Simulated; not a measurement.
# N2CeSr, HSE06: a self-consistent calculation at fixed positions

Program: an electronic-structure code (development build), plane waves with its own PAW datasets. The cell is strained, with displaced atoms. It was generated, and needn't be a real material.

## Input

Lengths are in Å, energies in eV and positions fractional. Keys for the starting density, mixing and convergence are left out.

```yaml
crystal:
  lattice:
    - [1.765082, 3.143814, -0.117059]
    - [-1.783498, 3.154447, -0.050479]
    - [-1.887401, 0.895153, 6.006929]
  atoms:
    - { symbol: "N", position: [0.276842, 0.506019, 0.711374] }
    - { symbol: "N", position: [0.709655, 0.418807, 0.318447] }
    - { symbol: Ce, position: [0.457839, 0.01222, 0.511101], spin: 1.0 }
    - { symbol: Sr, position: [0.008745, 0.001204, 0.939476] }
kpoints:
  mp_grid: { grid: [4, 4, 2], shift: [0, 0, 0] }
magnetization:
  spin_polarized: true
scf:
  occupations: { method: fermi_dirac, width: 0.1018 }
hamiltonian:
  pseudopotentials: { kind: paw }
  xc: hse06
basis:
  ecutwfc: 420
```

## Result

The hybrid ran on the mesh above. Its free energy and density were then corrected to a 6×6×3 mesh, by adding the change that a PBE run showed between the two meshes.

- Free energy: -10896.9980 eV per cell, -2724.2495 eV per atom (its zero depends on the PAW datasets)
- Valence electrons: 32
- k-points at the start of the run: 20
- Spin: collinear, with every site's spin moment under 0.01 μB

Electrons near each atom are the smooth valence density's integral over a sphere (radii in Å: N 1.02, Ce 1.40, Sr 1.40). The spheres may overlap, only waves up to 11 Å⁻¹ are summed, and the values aren't ionic charges.

| Atom | Electrons |
|---|---|
| N 1 | 4.96 |
| N 2 | 4.78 |
| Ce 3 | 9.51 |
| Sr 4 | 8.23 |

Long-wave Fourier components of the smooth valence density, as its integral over the cell times exp(-iG·r), in electrons:

| h k l | d, Å | Re | Im |
|---|---|---|---|
| 0 0 1 | 5.992 | -4.94 | 3.81 |
| 1 1 0 | 3.127 | 3.55 | -0.18 |
| 0 1 1 | 3.058 | 0.36 | 2.43 |
| 1 0 0 | 3.006 | -1.18 | -1.58 |
| 0 0 2 | 2.996 | 2.29 | 3.59 |
| 1 0 -1 | 2.967 | 2.34 | -1.29 |
| 0 1 0 | 2.924 | 2.31 | -1.95 |
| 1 1 1 | 2.921 | 1.82 | 0.66 |
| 1 1 -1 | 2.644 | 11.0 | 0.75 |
| 0 1 2 | 2.559 | 11.6 | 2.13 |
| 1 0 1 | 2.474 | 12.1 | 1.33 |
| 1 0 -2 | 2.410 | 3.95 | -2.56 |
| 0 1 -1 | 2.340 | 3.30 | -0.14 |
| 1 1 2 | 2.307 | 0.97 | 1.93 |

This state isn't known to be the ground state. A hybrid can settle in a wrong state on a partly filled d or f shell, so these values are doubtful.
